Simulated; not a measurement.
# Mg2Yb2N4, PBE: a self-consistent calculation at fixed positions

Program: an electronic-structure code (development build), plane waves with its own PAW datasets. The cell is a known structure type with other elements put in, then strained and with its atoms displaced. It was generated, and needn't be a real material.

## Input

Lengths are in Å, energies in eV and positions fractional. Keys for the starting density, mixing and convergence are left out.

```yaml
crystal:
  lattice:
    - [3.033445, 0.045302, -0.100778]
    - [-1.477485, 2.581381, 0.052114]
    - [-0.365272, 0.007218, 10.695721]
  atoms:
    - { symbol: Mg, position: [0.01728, 0.015949, 0.003316] }
    - { symbol: Mg, position: [0.003789, 0.977629, 0.50229] }
    - { symbol: Yb, position: [0.337654, 0.65771, 0.749886] }
    - { symbol: Yb, position: [0.689062, 0.336449, 0.25109] }
    - { symbol: "N", position: [0.326681, 0.641554, 0.142053] }
    - { symbol: "N", position: [0.66399, 0.315354, 0.638021] }
    - { symbol: "N", position: [0.330484, 0.68277, 0.360542] }
    - { symbol: "N", position: [0.671455, 0.337259, 0.860738] }
kpoints:
  mp_grid: { grid: [7, 7, 2], shift: [0.5, 0.5, 0.0] }
magnetization:
  spin_polarized: false
scf:
  occupations: { method: gaussian, width: 0.2026 }
  lower_state_search: "off"
hamiltonian:
  pseudopotentials: { kind: paw }
  xc: pbe
basis:
  ecutwfc: 420
```

## Result

- Free energy: -32974.3771 eV per cell, -4121.7971 eV per atom (its zero depends on the PAW datasets)
- Energy extrapolated to zero smearing: -32974.2700 eV per cell
- Valence electrons: 88
- k-points at the start of the run: 50
- Spin: not polarised

Electrons near each atom are the smooth valence density's integral over a sphere (radii in Å: Mg 1.40, Yb 1.40, N 1.02). The spheres may overlap, only waves up to 11 Å⁻¹ are summed, and the values aren't ionic charges.

| Atom | Electrons |
|---|---|
| Mg 1 | 9.33 |
| Mg 2 | 9.35 |
| Yb 3 | 23.19 |
| Yb 4 | 23.26 |
| N 5 | 5.03 |
| N 6 | 5.01 |
| N 7 | 5.01 |
| N 8 | 5.00 |

Long-wave Fourier components of the smooth valence density, as its integral over the cell times exp(-iG·r), in electrons:

| h k l | d, Å | Re | Im |
|---|---|---|---|
| 0 0 1 | 10.678 | -0.27 | -0.14 |
| 0 0 2 | 5.339 | -27.7 | -0.34 |
| 0 0 3 | 3.559 | 0.26 | 0.13 |
| 0 0 4 | 2.669 | 31.9 | -1.23 |
| 1 0 0 | 2.652 | -6.18 | 0.18 |
| 1 0 -1 | 2.609 | -18.2 | 1.74 |
| 0 1 0 | 2.603 | -8.64 | -0.28 |
| 1 -1 0 | 2.583 | -8.36 | 0.53 |
| 1 -1 -1 | 2.546 | 17.9 | -1.12 |
| 1 0 1 | 2.540 | 18.2 | -2.92 |
| 0 1 1 | 2.531 | -17.4 | -1.85 |
| 0 1 -1 | 2.527 | 16.3 | -1.45 |
| 1 -1 1 | 2.478 | -16.2 | 3.49 |
| 1 0 -2 | 2.431 | 26.9 | -1.31 |

This state isn't known to be the ground state.
